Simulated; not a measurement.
# Ir4Cm2, PBE: a self-consistent calculation at fixed positions

Program: an electronic-structure code (development build), plane waves with its own PAW datasets. The cell is strained, with displaced atoms. It was generated, and needn't be a real material.

## Input

Lengths are in Å, energies in eV and positions fractional. Keys for the starting density, mixing and convergence are left out.

```yaml
crystal:
  lattice:
    - [0.057516, 3.767963, 3.825642]
    - [3.770364, 0.031278, 3.85188]
    - [3.786722, 3.810559, 0.01492]
  atoms:
    - { symbol: Ir, position: [0.628544, 0.621545, 0.618496], spin: 1, spin_axis: [0.70488, 0.70932, 0.00278] }
    - { symbol: Ir, position: [0.150966, 0.634652, 0.631819], spin: -1, spin_axis: [0.70488, 0.70932, 0.00278] }
    - { symbol: Ir, position: [0.612832, 0.648225, 0.158076], spin: 1, spin_axis: [0.70488, 0.70932, 0.00278] }
    - { symbol: Ir, position: [0.628325, 0.139956, 0.623371], spin: -1, spin_axis: [0.70488, 0.70932, 0.00278] }
    - { symbol: Cm, position: [0.014613, 0.978008, 0.979414], spin: 7, spin_axis: [0.70488, 0.70932, 0.00278] }
    - { symbol: Cm, position: [0.240511, 0.248699, 0.250339], spin: -7, spin_axis: [0.70488, 0.70932, 0.00278] }
kpoints:
  mp_grid: { grid: [4, 4, 4], shift: [0.5, 0.0, 0.5] }
magnetization:
  noncollinear: true
  spin_orbit: false
scf:
  occupations: { method: gaussian, width: 0.0201 }
hamiltonian:
  pseudopotentials: { kind: paw }
  xc: pbe
basis:
  ecutwfc: 420
```

## Result

- Free energy: -80132.9512 eV per cell, -13355.4919 eV per atom (its zero depends on the PAW datasets)
- Energy extrapolated to zero smearing: -80132.9511 eV per cell
- Valence electrons: 104
- k-points at the start of the run: 32
- Spin: spinor wavefunctions
- Total spin moment of the cell: about (0.0, 0.0, 0.0) μB

Electrons near each atom are the smooth valence density's integral over a sphere (radii in Å: Ir 1.40, Cm 1.40). The spheres may overlap, only waves up to 11 Å⁻¹ are summed, and the values aren't ionic charges. The spin moments are the program's own, under a smooth weight round each atom that overlaps its neighbours', so an atom can show some of a neighbour's spin and they needn't add up to the total.

| Atom | Electrons | Spin moment (x, y, z), μB |
|---|---|---|
| Ir 1 | 16.27 | -0.01, -0.01, 0.00 |
| Ir 2 | 16.28 | 0.00, 0.00, 0.00 |
| Ir 3 | 16.26 | 0.00, 0.00, 0.00 |
| Ir 4 | 16.18 | 0.00, 0.00, 0.00 |
| Cm 5 | 15.54 | 4.22, 4.25, 0.02 |
| Cm 6 | 15.55 | -4.22, -4.25, -0.02 |

Long-wave Fourier components of the smooth valence density, as its integral over the cell times exp(-iG·r), in electrons:

| h k l | d, Å | Re | Im |
|---|---|---|---|
| 1 1 1 | 4.410 | -12.2 | 3.79 |
| 0 0 1 | 4.387 | -7.83 | 5.42 |
| 0 1 0 | 4.361 | -4.61 | 8.08 |
| 1 0 0 | 4.321 | -6.68 | 2.66 |
| 1 1 0 | 3.831 | 3.25 | -0.60 |
| 1 0 1 | 3.773 | 4.14 | -0.60 |
| 0 1 1 | 3.749 | 4.23 | 2.33 |
| 1 2 1 | 2.694 | 15.3 | -2.04 |
| 0 1 -1 | 2.692 | 16.8 | 0.21 |
| 1 1 2 | 2.686 | 16.9 | 2.99 |
| 2 1 1 | 2.684 | 17.2 | 2.45 |
| 1 0 -1 | 2.665 | 16.8 | -3.57 |
| 1 -1 0 | 2.634 | 15.9 | 0.32 |
| 2 2 1 | 2.312 | 15.9 | -16.8 |

This state isn't known to be the ground state. An open f shell has many self-consistent states, and a run often ends in a higher one.
